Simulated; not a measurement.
# Se2Ge2Hf2As2Mn2Na2, a composed functional: a self-consistent calculation at fixed positions

Program: an electronic-structure code (development build), plane waves with its own PAW datasets. The cell is a stack of two films. It was generated, and needn't be a real material.

## Input

Lengths are in Å, energies in eV and positions fractional. Keys for the starting density, mixing and convergence are left out.

```yaml
crystal:
  lattice:
    - [4.073479, -0.003135, 0.001688]
    - [-0.006381, 8.279774, 0.005022]
    - [0.003369, 0.004927, 8.140148]
  atoms:
    - { symbol: Se, position: [0.430422, 0.495135, 0.323955] }
    - { symbol: Se, position: [0.914166, 0.763667, 0.40779] }
    - { symbol: Ge, position: [0.375756, 0.100419, 0.257532] }
    - { symbol: Ge, position: [0.853974, 0.027303, 0.005825] }
    - { symbol: Hf, position: [0.393957, 0.803937, 0.139989] }
    - { symbol: Hf, position: [0.929858, 0.298697, 0.102267] }
    - { symbol: As, position: [0.402402, 0.850849, 0.838381] }
    - { symbol: As, position: [0.839568, 0.414673, 0.606117] }
    - { symbol: Mn, position: [0.944274, 0.646969, 0.841534] }
    - { symbol: Mn, position: [0.329566, 0.619025, 0.613133] }
    - { symbol: Na, position: [0.34499, 0.27782, 0.854553] }
    - { symbol: Na, position: [0.880517, 0.98913, 0.621229] }
kpoints:
  mp_grid: { grid: [5, 2, 3], shift: [0.5, 0.0, 0.5] }
magnetization:
  spin_polarized: false
scf:
  occupations: { method: fermi_dirac }
  lower_state_search: "off"
hamiltonian:
  pseudopotentials: { kind: paw }
  xc:
    exchange: { pbe: { weight: 1.0, kappa: 1.145, mu: 0.2723 } }
    correlation: pbe
basis:
  ecutwfc: 420
```

## Result

- Free energy: -71859.9006 eV per cell, -5988.3250 eV per atom (its zero depends on the PAW datasets)
- Energy extrapolated to zero smearing: -71859.6918 eV per cell
- Valence electrons: 190
- k-points at the start of the run: 16
- Spin: not polarised

Electrons near each atom are the smooth valence density's integral over a sphere (radii in Å: Se 1.40, Ge 1.40, Hf 1.40, As 1.40, Mn 1.40, Na 1.40). The spheres may overlap, only waves up to 11 Å⁻¹ are summed, and the values aren't ionic charges.

| Atom | Electrons |
|---|---|
| Se 1 | 14.92 |
| Se 2 | 14.98 |
| Ge 3 | 12.85 |
| Ge 4 | 13.07 |
| Hf 5 | 23.90 |
| Hf 6 | 23.91 |
| As 7 | 14.25 |
| As 8 | 13.82 |
| Mn 9 | 14.18 |
| Mn 10 | 14.31 |
| Na 11 | 8.42 |
| Na 12 | 8.36 |

Long-wave Fourier components of the smooth valence density, as its integral over the cell times exp(-iG·r), in electrons:

| h k l | d, Å | Re | Im |
|---|---|---|---|
| 0 1 0 | 8.280 | -5.13 | 21.7 |
| 0 0 1 | 8.140 | 20.5 | -14.3 |
| 0 1 1 | 5.808 | 15.5 | -22.0 |
| 0 1 -1 | 5.801 | 36.5 | -3.16 |
| 0 2 0 | 4.140 | -18.4 | 14.8 |
| 1 0 0 | 4.074 | 4.20 | -6.16 |
| 0 0 2 | 4.070 | -7.80 | -19.4 |
| 0 2 1 | 3.692 | -19.1 | 23.9 |
| 0 2 -1 | 3.688 | -32.0 | 1.40 |
| 1 -1 0 | 3.657 | -23.0 | 18.8 |
| 0 1 2 | 3.654 | -13.3 | -5.72 |
| 1 1 0 | 3.653 | 12.2 | -17.7 |
| 0 1 -2 | 3.651 | 21.1 | -4.86 |
| 1 0 1 | 3.644 | -6.91 | 11.2 |

This state isn't known to be the ground state.
